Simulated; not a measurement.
# Lu4Ni2O8, PBE: a self-consistent calculation at fixed positions

Program: an electronic-structure code (development build), plane waves with its own PAW datasets. The cell is a known structure type with other elements put in, then strained and with its atoms displaced. It was generated, and needn't be a real material.

## Input

Lengths are in Å, energies in eV and positions fractional. Keys for the starting density, mixing and convergence are left out.

```yaml
crystal:
  lattice:
    - [-5.266933, 0.108386, 0.025383]
    - [0.112487, -5.443461, 0.043587]
    - [2.604896, -0.101465, 5.900033]
  atoms:
    - { symbol: Lu, position: [0.367818, 0.011075, 0.719106] }
    - { symbol: Lu, position: [0.868759, 0.493152, 0.739391] }
    - { symbol: Lu, position: [0.646349, 0.985651, 0.276777] }
    - { symbol: Lu, position: [0.130257, 0.504647, 0.277211] }
    - { symbol: Ni, position: [0.995335, 0.990255, 0.975876] }
    - { symbol: Ni, position: [0.473888, 0.510827, 0.991213] }
    - { symbol: O, position: [0.745885, 0.749636, 0.982605] }
    - { symbol: O, position: [0.752254, 0.263586, 0.013926] }
    - { symbol: O, position: [0.240793, 0.248054, 0.009938] }
    - { symbol: O, position: [0.239617, 0.740772, 0.980581] }
    - { symbol: O, position: [0.199689, 0.913451, 0.389983] }
    - { symbol: O, position: [0.710755, 0.589896, 0.353765] }
    - { symbol: O, position: [0.815464, 0.082191, 0.626447] }
    - { symbol: O, position: [0.302017, 0.430925, 0.619605] }
kpoints:
  mp_grid: { grid: [4, 4, 3], shift: [0.0, 0.5, 0.5] }
magnetization:
  spin_polarized: false
scf:
  occupations: { method: fermi_dirac }
  lower_state_search: "off"
hamiltonian:
  pseudopotentials: { kind: paw }
  xc: pbe
basis:
  ecutwfc: 420
```

## Result

- Free energy: -75162.1221 eV per cell, -5368.7230 eV per atom (its zero depends on the PAW datasets)
- Energy extrapolated to zero smearing: -75162.0389 eV per cell
- Valence electrons: 184
- k-points at the start of the run: 24
- Spin: not polarised

Electrons near each atom are the smooth valence density's integral over a sphere (radii in Å: Lu 1.40, Ni 1.38, O 0.95). The spheres may overlap, only waves up to 11 Å⁻¹ are summed, and the values aren't ionic charges.

| Atom | Electrons |
|---|---|
| Lu 1 | 22.99 |
| Lu 2 | 22.87 |
| Lu 3 | 22.92 |
| Lu 4 | 22.99 |
| Ni 5 | 18.62 |
| Ni 6 | 18.70 |
| O 7 | 5.76 |
| O 8 | 5.70 |
| O 9 | 5.76 |
| O 10 | 5.80 |
| O 11 | 5.67 |
| O 12 | 5.65 |
| O 13 | 5.66 |
| O 14 | 5.67 |

Long-wave Fourier components of the smooth valence density, as its integral over the cell times exp(-iG·r), in electrons:

| h k l | d, Å | Re | Im |
|---|---|---|---|
| 0 0 1 | 5.912 | 26.1 | 3.81 |
| 0 1 0 | 5.439 | -1.01 | 3.03 |
| 1 0 0 | 4.827 | 3.35 | -0.89 |
| 1 0 -1 | 4.790 | -0.95 | 0.18 |
| 0 1 1 | 4.036 | 5.99 | 3.27 |
| 0 1 -1 | 3.971 | -13.4 | -0.41 |
| 1 -1 -1 | 3.677 | -12.6 | 0.36 |
| 1 -1 0 | 3.668 | -14.4 | 4.44 |
| 1 1 0 | 3.555 | -16.3 | 2.97 |
| 1 1 -1 | 3.519 | -10.7 | -2.77 |
| 1 0 1 | 3.170 | 3.17 | 1.13 |
| 1 0 -2 | 3.140 | 1.70 | -12.1 |
| 0 0 2 | 2.956 | -21.0 | 8.63 |
| 1 -1 -2 | 2.765 | 64.9 | -1.65 |

This state isn't known to be the ground state.
